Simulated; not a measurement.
# Cr2Cu2Li2O8, PBE +U: a self-consistent calculation at fixed positions

Program: an electronic-structure code (development build), plane waves with its own PAW datasets. The cell is a known structure type with other elements put in, at an estimated volume. It was generated, and needn't be a real material.

## Input

Lengths are in Å, energies in eV and positions fractional. Keys for the starting density, mixing and convergence are left out.

```yaml
crystal:
  lattice:
    - [0.0, 5.73618771, 0.0]
    - [5.58019536, 0.0, 0.0]
    - [2.79009719, 2.86809386, -4.31941832]
  atoms:
    - { symbol: Cr, position: [0.637, 0.387, 0.226], spin: 3.0 }
    - { symbol: Cr, position: [0.363, 0.613, 0.774], spin: 3.0 }
    - { symbol: Cu, position: [0.0, 0.0, 0.0], spin: -1.0 }
    - { symbol: Cu, position: [0.5, 0.0, 0.0], spin: -1.0 }
    - { symbol: Li, position: [0.0, 0.0, 0.5] }
    - { symbol: Li, position: [0.0, 0.5, 0.5] }
    - { symbol: O, position: [0.285, 0.275, 0.45] }
    - { symbol: O, position: [0.765, 0.275, 0.45] }
    - { symbol: O, position: [0.715, 0.725, 0.55] }
    - { symbol: O, position: [0.235, 0.725, 0.55] }
    - { symbol: O, position: [0.25, 0.23, 0.0] }
    - { symbol: O, position: [0.25, 0.77, 0.0] }
    - { symbol: O, position: [0.75, 0.23, 0.0] }
    - { symbol: O, position: [0.75, 0.77, 0.0] }
kpoints:
  mp_grid: { grid: [4, 4, 4], shift: [0.0, 0.0, 0.0] }
magnetization:
  spin_polarized: true
scf:
  occupations: { method: fermi_dirac }
hamiltonian:
  pseudopotentials: { kind: paw }
  xc: pbe
  hubbard:
    projectors: all-electron-ortho-atomic
    sites: [{ species: Cu, l: d, u_eff: 3.54 }]
total_charge: 1
basis:
  ecutwfc: 420
```

## Result

- Free energy: -24963.7545 eV per cell, -1783.1253 eV per atom (its zero depends on the PAW datasets)
- Energy extrapolated to zero smearing: -24963.6920 eV per cell
- Valence electrons: 119
- k-points at the start of the run: 18
- Spin: collinear
- Total spin moment of the cell: about -1.0 μB

Electrons near each atom are the smooth valence density's integral over a sphere (radii in Å: Cr 1.40, Cu 1.40, Li 1.40, O 0.95). The spheres may overlap, only waves up to 11 Å⁻¹ are summed, and the values aren't ionic charges. The spin moments are the program's own, from other spheres that don't overlap.

| Atom | Electrons | Spin moment, μB |
|---|---|---|
| Cr 1 | 15.49 | 0.20 |
| Cr 2 | 15.49 | 0.20 |
| Cu 3 | 19.14 | -0.49 |
| Cu 4 | 19.14 | -0.49 |
| Li 5 | 3.30 | 0.00 |
| Li 6 | 3.30 | 0.00 |
| O 7 | 5.64 | -0.02 |
| O 8 | 5.64 | -0.02 |
| O 9 | 5.64 | -0.02 |
| O 10 | 5.64 | -0.02 |
| O 11 | 5.68 | -0.09 |
| O 12 | 5.68 | -0.09 |
| O 13 | 5.68 | -0.09 |
| O 14 | 5.68 | -0.09 |

Long-wave Fourier components of the smooth valence density, as its integral over the cell times exp(-iG·r), in electrons:

| h k l | d, Å | Re | Im |
|---|---|---|---|
| 1 0 0 | 4.779 | -11.6 | 0.00 |
| 1 0 1 | 4.779 | 11.6 | 0.00 |
| 0 1 0 | 4.687 | 15.5 | 0.00 |
| 0 1 1 | 4.687 | 15.5 | 0.00 |
| 0 0 1 | 4.319 | 32.5 | 0.00 |
| 1 1 0 | 2.935 | 18.1 | 0.00 |
| 1 -1 1 | 2.935 | -18.1 | 0.00 |
| 1 -1 -1 | 2.935 | 18.1 | 0.00 |
| 1 1 2 | 2.935 | -18.1 | 0.00 |
| 2 0 1 | 2.868 | 6.86 | 0.00 |
| 0 2 1 | 2.790 | 42.2 | 0.00 |
| 1 0 -1 | 2.574 | -16.5 | 0.00 |
| 1 0 2 | 2.574 | 16.5 | 0.00 |
| 0 1 2 | 2.559 | 44.7 | 0.00 |

This state isn't known to be the ground state.
